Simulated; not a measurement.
# Cr5Ce, PBEsol with spin-orbit coupling: a self-consistent calculation at fixed positions

Program: an electronic-structure code (development build), plane waves with its own PAW datasets. The cell is a known structure type with other elements put in, at an estimated volume. It was generated, and needn't be a real material.

## Input

Lengths are in Å, energies in eV and positions fractional. Keys for the starting density, mixing and convergence are left out.

```yaml
crystal:
  lattice:
    - [0.0, 3.513251, 3.513251]
    - [3.513251, 0.0, 3.513251]
    - [3.513251, 3.513251, 0.0]
  atoms:
    - { symbol: Cr, position: [0.625, 0.625, 0.625], spin: 3, spin_axis: [0.0, 0.70711, 0.70711] }
    - { symbol: Cr, position: [0.125, 0.625, 0.625], spin: 3, spin_axis: [0.0, 0.70711, 0.70711] }
    - { symbol: Cr, position: [0.625, 0.625, 0.125], spin: 3, spin_axis: [0.0, 0.70711, 0.70711] }
    - { symbol: Cr, position: [0.625, 0.125, 0.625], spin: 3, spin_axis: [0.0, 0.70711, 0.70711] }
    - { symbol: Ce, position: [0.0, 0.0, 0.0], spin: 1, spin_axis: [0.0, 0.70711, 0.70711] }
    - { symbol: Cr, position: [0.25, 0.25, 0.25], spin: 3, spin_axis: [0.0, 0.70711, 0.70711] }
kpoints:
  mp_grid: { grid: [5, 5, 5], shift: [0.0, 0.0, 0.0] }
magnetization:
  noncollinear: true
  spin_orbit: true
scf:
  occupations: { method: fermi_dirac }
hamiltonian:
  pseudopotentials: { kind: paw_fr }
  xc: pbesol
basis:
  ecutwfc: 420
```

## Result

- Free energy: -23234.2417 eV per cell, -3872.3736 eV per atom (its zero depends on the PAW datasets)
- Energy extrapolated to zero smearing: -23234.0938 eV per cell
- Valence electrons: 82
- k-points at the start of the run: 45
- Spin: spinor wavefunctions
- Total spin moment of the cell: about (0.0, 1.0, 1.0) μB

Electrons near each atom are the smooth valence density's integral over a sphere (radii in Å: Cr 1.40, Ce 1.40). The spheres may overlap, only waves up to 11 Å⁻¹ are summed, and the values aren't ionic charges. The spin moments are the program's own, under a smooth weight round each atom that overlaps its neighbours', so an atom can show some of a neighbour's spin and they needn't add up to the total.

| Atom | Electrons | Spin moment (x, y, z), μB |
|---|---|---|
| Cr 1 | 13.83 | 0.00, -0.14, -0.14 |
| Cr 2 | 13.83 | 0.00, -0.14, -0.14 |
| Cr 3 | 13.83 | 0.00, -0.14, -0.14 |
| Cr 4 | 13.83 | 0.00, -0.14, -0.14 |
| Ce 5 | 9.72 | 0.00, 0.00, 0.00 |
| Cr 6 | 13.22 | 0.00, 1.45, 1.45 |

Long-wave Fourier components of the smooth valence density, as its integral over the cell times exp(-iG·r), in electrons:

| h k l | d, Å | Re | Im |
|---|---|---|---|
| 0 0 1 | 4.057 | -8.75 | 4.64 |
| 0 1 0 | 4.057 | -8.75 | 4.64 |
| 1 0 0 | 4.057 | -8.75 | 4.64 |
| 1 1 1 | 4.057 | -8.75 | -4.64 |
| 0 1 1 | 3.513 | -4.47 | 0.00 |
| 1 0 1 | 3.513 | -4.47 | 0.00 |
| 1 1 0 | 3.513 | -4.47 | 0.00 |
| 0 1 -1 | 2.484 | 11.2 | 0.00 |
| 1 0 -1 | 2.484 | 11.2 | 0.00 |
| 1 1 2 | 2.484 | 11.2 | 0.00 |
| 1 2 1 | 2.484 | 11.2 | 0.00 |
| 1 -1 0 | 2.484 | 11.2 | 0.00 |
| 2 1 1 | 2.484 | 11.2 | 0.00 |
| 0 1 2 | 2.119 | 11.7 | 16.8 |

This state isn't known to be the ground state. An open f shell has many self-consistent states, and a run often ends in a higher one.
